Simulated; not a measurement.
# Zn2Al4O8, PBE: a self-consistent calculation at fixed positions

Program: an electronic-structure code (development build), plane waves with its own PAW datasets. The cell is strained, with displaced atoms. It was generated, and needn't be a real material.

## Input

Lengths are in Å, energies in eV and positions fractional. Keys for the starting density, mixing and convergence are left out.

```yaml
crystal:
  lattice:
    - [-0.179246, 3.79267, 4.144244]
    - [4.003845, -0.179099, 4.144098]
    - [3.900235, 3.688913, -0.075489]
  atoms:
    - { symbol: Zn, position: [0.17645, 0.123655, 0.131312] }
    - { symbol: Zn, position: [0.822419, 0.902246, 0.869811] }
    - { symbol: Al, position: [0.50925, 0.498274, 0.498635] }
    - { symbol: Al, position: [0.96464, 0.494709, 0.493934] }
    - { symbol: Al, position: [0.488786, 0.443185, 0.027411] }
    - { symbol: Al, position: [0.498949, 0.037891, 0.46962] }
    - { symbol: O, position: [0.261854, 0.296833, 0.259048] }
    - { symbol: O, position: [0.274976, 0.738583, 0.75237] }
    - { symbol: O, position: [0.226728, 0.273373, 0.762843] }
    - { symbol: O, position: [0.72284, 0.307592, 0.742946] }
    - { symbol: O, position: [0.724922, 0.240258, 0.270661] }
    - { symbol: O, position: [0.735077, 0.746662, 0.713794] }
    - { symbol: O, position: [0.252542, 0.726611, 0.289322] }
    - { symbol: O, position: [0.749899, 0.722172, 0.300738] }
kpoints:
  mp_grid: { grid: [4, 4, 4], shift: [0.5, 0.0, 0.5] }
magnetization:
  spin_polarized: false
scf:
  occupations: { method: fermi_dirac }
  lower_state_search: "off"
hamiltonian:
  pseudopotentials: { kind: paw }
  xc: pbe
basis:
  ecutwfc: 420
```

## Result

- Free energy: -13336.9914 eV per cell, -952.6422 eV per atom (its zero depends on the PAW datasets)
- Energy extrapolated to zero smearing: -13336.9914 eV per cell
- Valence electrons: 84
- k-points at the start of the run: 32
- Spin: not polarised

Electrons near each atom are the smooth valence density's integral over a sphere (radii in Å: Zn 1.40, Al 1.40, O 0.95). The spheres may overlap, only waves up to 11 Å⁻¹ are summed, and the values aren't ionic charges.

| Atom | Electrons |
|---|---|
| Zn 1 | 12.87 |
| Zn 2 | 12.05 |
| Al 3 | 4.12 |
| Al 4 | 4.82 |
| Al 5 | 4.84 |
| Al 6 | 3.98 |
| O 7 | 6.13 |
| O 8 | 5.75 |
| O 9 | 5.85 |
| O 10 | 6.01 |
| O 11 | 5.88 |
| O 12 | 5.87 |
| O 13 | 5.80 |
| O 14 | 5.97 |

Long-wave Fourier components of the smooth valence density, as the integral over the cell of the density times exp(-iG·r), in electrons:

| h k l | d, Å | Re | Im |
|---|---|---|---|
| 0 1 0 | 4.746 | 6.36 | -1.29 |
| 1 0 0 | 4.741 | 3.18 | 0.19 |
| 0 0 1 | 4.568 | 5.92 | -0.07 |
| 1 1 1 | 4.458 | -9.16 | 1.62 |
| 1 1 0 | 4.181 | -4.28 | 1.54 |
| 0 1 1 | 4.033 | 1.06 | -3.67 |
| 1 0 1 | 3.822 | -6.29 | -2.74 |
| 1 0 -1 | 2.931 | 16.3 | -2.41 |
| 1 -1 0 | 2.880 | 15.5 | 1.74 |
| 1 2 1 | 2.875 | -17.6 | -1.02 |
| 0 1 -1 | 2.849 | 17.2 | -3.83 |
| 2 1 1 | 2.794 | -14.5 | 1.63 |
| 1 1 2 | 2.680 | -16.3 | 1.48 |
| 1 2 0 | 2.510 | -9.32 | 1.88 |

This state isn't known to be the ground state.
